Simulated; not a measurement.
# O8In4Ag4, r2SCAN: a self-consistent calculation at fixed positions

Program: an electronic-structure code (development build), plane waves with its own PAW datasets. The cell is a slab in vacuum. It was generated, and needn't be a real material.

## Input

Lengths are in Å, energies in eV and positions fractional. Keys for the starting density, mixing and convergence are left out.

```yaml
crystal:
  lattice:
    - [3.383188, 0.0, 0.0]
    - [0.334562, -12.967449, 0.0]
    - [0.0, 0.0, 21.95489077]
  atoms:
    - { symbol: O, position: [0.755884, 0.083838, 0.47905121] }
    - { symbol: O, position: [0.271173, 0.086628, 0.61284253] }
    - { symbol: O, position: [0.755474, 0.586184, 0.38715747] }
    - { symbol: O, position: [0.267293, 0.582354, 0.52287576] }
    - { symbol: O, position: [0.748273, 0.420093, 0.47705585] }
    - { symbol: O, position: [0.273055, 0.419773, 0.61246551] }
    - { symbol: O, position: [0.766664, 0.915359, 0.39146794] }
    - { symbol: O, position: [0.25078, 0.920725, 0.523004] }
    - { symbol: In, position: [0.258053, 0.997095, 0.43289275] }
    - { symbol: In, position: [0.771358, 0.000294, 0.56574195] }
    - { symbol: In, position: [0.25702, 0.497401, 0.43266449] }
    - { symbol: In, position: [0.766115, 0.500245, 0.56576931] }
    - { symbol: Ag, position: [0.759048, 0.243426, 0.47831941] }
    - { symbol: Ag, position: [0.262413, 0.248294, 0.61206541] }
    - { symbol: Ag, position: [0.744368, 0.753391, 0.39294267] }
    - { symbol: Ag, position: [0.265617, 0.748191, 0.52422225] }
kpoints:
  mp_grid: { grid: [5, 2, 1], shift: [0.5, 0.5, 0.0] }
magnetization:
  spin_polarized: false
scf:
  occupations: { method: gaussian, width: 0.0126 }
  lower_state_search: "off"
hamiltonian:
  pseudopotentials: { kind: paw }
  xc: r2scan
efield:
  axis: 3
  dipole_correction: true
basis:
  ecutwfc: 500
```

## Result

- Free energy: -57404.1151 eV per cell, -3587.7572 eV per atom (its zero depends on the PAW datasets)
- Energy extrapolated to zero smearing: -57404.1151 eV per cell
- Valence electrons: 176
- k-points at the start of the run: 5
- Spin: not polarised

Electrons near each atom are the smooth valence density's integral over a sphere (radii in Å: O 0.95, In 1.40, Ag 1.40). The spheres may overlap, only waves up to 11 Å⁻¹ are summed, and the values aren't ionic charges.

| Atom | Electrons |
|---|---|
| O 1 | 5.66 |
| O 2 | 5.55 |
| O 3 | 5.53 |
| O 4 | 5.65 |
| O 5 | 5.64 |
| O 6 | 5.54 |
| O 7 | 5.59 |
| O 8 | 5.66 |
| In 9 | 11.37 |
| In 10 | 11.39 |
| In 11 | 11.34 |
| In 12 | 11.38 |
| Ag 13 | 17.96 |
| Ag 14 | 17.94 |
| Ag 15 | 17.97 |
| Ag 16 | 17.93 |

Long-wave Fourier components of the smooth valence density, as its integral over the cell times exp(-iG·r), in electrons:

| h k l | d, Å | Re | Im |
|---|---|---|---|
| 0 0 1 | 21.955 | -155 | 0.74 |
| 0 1 0 | 12.967 | 0.99 | 0.09 |
| 0 1 1 | 11.165 | 23.4 | -0.54 |
| 0 1 -1 | 11.165 | -25.4 | -0.31 |
| 0 0 2 | 10.977 | 102 | -0.69 |
| 0 1 2 | 8.378 | -32.8 | 1.37 |
| 0 1 -2 | 8.378 | 34.6 | 0.70 |
| 0 0 3 | 7.318 | -38.9 | -0.23 |
| 0 2 0 | 6.484 | -0.77 | -1.34 |
| 0 1 3 | 6.373 | 20.6 | -1.75 |
| 0 1 -3 | 6.373 | -22.1 | -0.48 |
| 0 2 1 | 6.218 | 0.35 | 0.70 |
| 0 2 -1 | 6.218 | -1.55 | 1.86 |
| 0 2 2 | 5.583 | 1.60 | -0.59 |

This state isn't known to be the ground state.
